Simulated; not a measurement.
# Ag4Hg2S4, PBE: a self-consistent calculation at fixed positions

Program: an electronic-structure code (development build), plane waves with its own PAW datasets. The cell is strained, with displaced atoms. It was generated, and needn't be a real material.

## Input

Lengths are in Å, energies in eV and positions fractional. Keys for the starting density, mixing and convergence are left out.

```yaml
crystal:
  lattice:
    - [3.973481, 0.020238, 0.023838]
    - [0.040106, 7.917419, -0.041175]
    - [-1.868597, -0.042058, 6.201634]
  atoms:
    - { symbol: Ag, position: [0.62885, 0.150148, 0.406365] }
    - { symbol: Ag, position: [0.374825, 0.647268, 0.086794] }
    - { symbol: Ag, position: [0.363216, 0.844661, 0.592355] }
    - { symbol: Ag, position: [0.63209, 0.354624, 0.916143] }
    - { symbol: Hg, position: [0.98907, 0.996157, 0.003678] }
    - { symbol: Hg, position: [0.994241, 0.494193, 0.491535] }
    - { symbol: S, position: [0.186467, 0.369955, 0.230257] }
    - { symbol: S, position: [0.785231, 0.867845, 0.274685] }
    - { symbol: S, position: [0.78997, 0.626461, 0.760707] }
    - { symbol: S, position: [0.201299, 0.134241, 0.730834] }
kpoints:
  mp_grid: { grid: [5, 3, 3], shift: [0.5, 0.5, 0.5] }
magnetization:
  spin_polarized: false
scf:
  occupations: { method: fermi_dirac, width: 0.1312 }
  lower_state_search: "off"
hamiltonian:
  pseudopotentials: { kind: paw }
  xc: pbe
basis:
  ecutwfc: 420
```

## Result

- Free energy: -61597.6181 eV per cell, -6159.7618 eV per atom (its zero depends on the PAW datasets)
- Energy extrapolated to zero smearing: -61597.6167 eV per cell
- Valence electrons: 140
- k-points at the start of the run: 23
- Spin: not polarised

Electrons near each atom are the smooth valence density's integral over a sphere (radii in Å: Ag 1.40, Hg 1.40, S 1.32). The spheres may overlap, only waves up to 11 Å⁻¹ are summed, and the values aren't ionic charges.

| Atom | Electrons |
|---|---|
| Ag 1 | 18.04 |
| Ag 2 | 18.04 |
| Ag 3 | 18.04 |
| Ag 4 | 18.06 |
| Hg 5 | 18.63 |
| Hg 6 | 18.76 |
| S 7 | 5.48 |
| S 8 | 5.40 |
| S 9 | 5.41 |
| S 10 | 5.33 |

Long-wave Fourier components of the smooth valence density, as its integral over the cell times exp(-iG·r), in electrons:

| h k l | d, Å | Re | Im |
|---|---|---|---|
| 0 1 0 | 7.917 | -1.39 | 0.10 |
| 0 0 1 | 6.213 | 0.48 | -1.67 |
| 0 1 -1 | 4.912 | 0.64 | 0.21 |
| 0 1 1 | 4.863 | -2.02 | 0.53 |
| 0 2 0 | 3.958 | 10.8 | 1.57 |
| 1 0 0 | 3.811 | -6.20 | 1.74 |
| 1 0 -1 | 3.756 | -2.29 | 1.65 |
| 1 1 0 | 3.443 | 24.3 | -0.85 |
| 1 -1 0 | 3.425 | -23.0 | 0.91 |
| 1 1 -1 | 3.411 | 24.5 | 0.22 |
| 1 -1 -1 | 3.377 | 25.4 | -0.01 |
| 0 2 -1 | 3.354 | 16.8 | 1.32 |
| 0 2 1 | 3.323 | -13.5 | -1.05 |
| 0 0 2 | 3.106 | 37.3 | 0.50 |

This state isn't known to be the ground state.
